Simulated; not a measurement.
# Nb6H2, r2SCAN0: a self-consistent calculation at fixed positions

Program: an electronic-structure code (development build), plane waves with its own PAW datasets. The cell is a known structure type with other elements put in, then strained and with its atoms displaced. It was generated, and needn't be a real material.

## Input

Lengths are in Å, energies in eV and positions fractional. Keys for the starting density, mixing and convergence are left out.

```yaml
crystal:
  lattice:
    - [4.57356, 0.009973, -0.006537]
    - [0.009973, 4.582281, -0.005251]
    - [-0.006537, -0.005251, 4.561664]
  atoms:
    - { symbol: Nb, position: [0.237102, 0.02194, 0.518828] }
    - { symbol: Nb, position: [0.472044, 0.781596, 0.986728] }
    - { symbol: Nb, position: [0.724073, 0.99885, 0.466677] }
    - { symbol: Nb, position: [0.534542, 0.243073, 0.0237] }
    - { symbol: Nb, position: [0.987046, 0.495707, 0.726191] }
    - { symbol: Nb, position: [0.997581, 0.488722, 0.260825] }
    - { symbol: H, position: [0.97732, 0.979444, 0.982682] }
    - { symbol: H, position: [0.522165, 0.497253, 0.505375] }
kpoints:
  mp_grid: { grid: [2, 2, 2], shift: [0, 0, 0] }
magnetization:
  spin_polarized: false
scf:
  occupations: { method: fermi_dirac }
hamiltonian:
  pseudopotentials: { kind: paw }
  xc: r2scan0
basis:
  ecutwfc: 500
```

## Result

The hybrid ran on the mesh above. Its free energy and density were then corrected to a 4×4×4 mesh, by adding the change that an r2SCAN run showed between the two meshes.

- Free energy: -27396.4445 eV per cell, -3424.5556 eV per atom (its zero depends on the PAW datasets)
- Valence electrons: 80
- k-points at the start of the run: 8
- Spin: not polarised

Electrons near each atom are the smooth valence density's integral over a sphere (radii in Å: Nb 1.40, H 0.66). The spheres may overlap, only waves up to 11 Å⁻¹ are summed, and the values aren't ionic charges.

| Atom | Electrons |
|---|---|
| Nb 1 | 12.43 |
| Nb 2 | 12.41 |
| Nb 3 | 12.50 |
| Nb 4 | 12.54 |
| Nb 5 | 12.45 |
| Nb 6 | 12.51 |
| H 7 | 0.55 |
| H 8 | 0.55 |

Long-wave Fourier components of the smooth valence density, as its integral over the cell times exp(-iG·r), in electrons:

| h k l | d, Å | Re | Im |
|---|---|---|---|
| 0 1 0 | 4.582 | 2.31 | -2.34 |
| 1 0 0 | 4.574 | -0.47 | 1.46 |
| 0 0 1 | 4.562 | -2.02 | -1.50 |
| 1 1 0 | 3.244 | -14.3 | -1.55 |
| 0 1 -1 | 3.236 | -7.99 | 1.53 |
| 1 0 -1 | 3.234 | -16.6 | -0.36 |
| 1 -1 0 | 3.230 | -17.9 | -0.29 |
| 0 1 1 | 3.229 | -11.8 | 0.56 |
| 1 0 1 | 3.225 | -12.1 | 1.11 |
| 1 1 -1 | 2.648 | 0.08 | 0.22 |
| 1 1 1 | 2.639 | 6.80 | 0.56 |
| 1 -1 -1 | 2.637 | -3.92 | -0.59 |
| 1 -1 1 | 2.636 | -1.49 | 0.46 |
| 0 2 0 | 2.291 | 10.8 | 1.24 |

This state isn't known to be the ground state.
